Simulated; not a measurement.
# S4CoSnCu2, PBE: a self-consistent calculation at fixed positions

Program: an electronic-structure code (development build), plane waves with its own PAW datasets. The cell is a crystal's, with a point defect. It was generated, and needn't be a real material.

## Input

Lengths are in Å, energies in eV and positions fractional. Keys for the starting density, mixing and convergence are left out.

```yaml
crystal:
  lattice:
    - [0.005486, 5.489559, -0.006435]
    - [5.499758, 0.005486, -0.007481]
    - [2.760102, 2.753956, -5.511179]
  atoms:
    - { symbol: S, position: [0.486643, 0.521861, 0.976031] }
    - { symbol: Co, position: [0.985747, 0.00883, 0.982282] }
    - { symbol: Sn, position: [0.355607, 0.393666, 0.740639] }
    - { symbol: S, position: [0.629541, 0.116845, 0.262634] }
    - { symbol: S, position: [0.885071, 0.900632, 0.731955] }
    - { symbol: S, position: [0.095901, 0.636677, 0.267201] }
    - { symbol: Cu, position: [0.784323, 0.236326, 0.506696] }
    - { symbol: Cu, position: [0.246495, 0.748732, 0.512106] }
kpoints:
  mp_grid: { grid: [4, 4, 3], shift: [0.5, 0.0, 0.5] }
magnetization:
  spin_polarized: false
scf:
  occupations: { method: fermi_dirac }
  lower_state_search: "off"
hamiltonian:
  pseudopotentials: { kind: paw }
  xc: pbe
basis:
  ecutwfc: 420
```

## Result

- Free energy: -28006.7525 eV per cell, -3500.8441 eV per atom (its zero depends on the PAW datasets)
- Energy extrapolated to zero smearing: -28006.6383 eV per cell
- Valence electrons: 93
- k-points at the start of the run: 24
- Spin: not polarised

Electrons near each atom are the smooth valence density's integral over a sphere (radii in Å: S 1.32, Co 1.39, Sn 1.40, Cu 1.40). The spheres may overlap, only waves up to 11 Å⁻¹ are summed, and the values aren't ionic charges.

| Atom | Electrons |
|---|---|
| S 1 | 5.22 |
| Co 2 | 16.57 |
| Sn 3 | 12.59 |
| S 4 | 5.18 |
| S 5 | 5.43 |
| S 6 | 5.22 |
| Cu 7 | 18.78 |
| Cu 8 | 18.82 |

Long-wave Fourier components of the smooth valence density, as its integral over the cell times exp(-iG·r), in electrons:

| h k l | d, Å | Re | Im |
|---|---|---|---|
| 0 0 1 | 5.504 | -16.9 | 11.3 |
| 0 1 1 | 4.925 | 13.6 | -4.78 |
| 1 0 1 | 4.917 | 13.5 | -1.39 |
| 0 1 0 | 4.915 | 7.26 | -4.10 |
| 1 0 0 | 4.908 | 11.7 | -4.54 |
| 1 1 1 | 3.889 | -20.4 | 5.40 |
| 1 -1 0 | 3.881 | -7.96 | 9.43 |
| 1 1 2 | 3.182 | 44.9 | -17.9 |
| 1 -1 -1 | 3.172 | 47.4 | -18.5 |
| 1 -1 1 | 3.172 | 40.8 | 14.7 |
| 1 1 0 | 3.171 | 45.5 | 15.6 |
| 0 1 2 | 3.056 | 15.7 | 5.13 |
| 1 0 2 | 3.054 | 14.4 | 7.02 |
| 0 1 -1 | 3.049 | 5.76 | 3.12 |

This state isn't known to be the ground state.
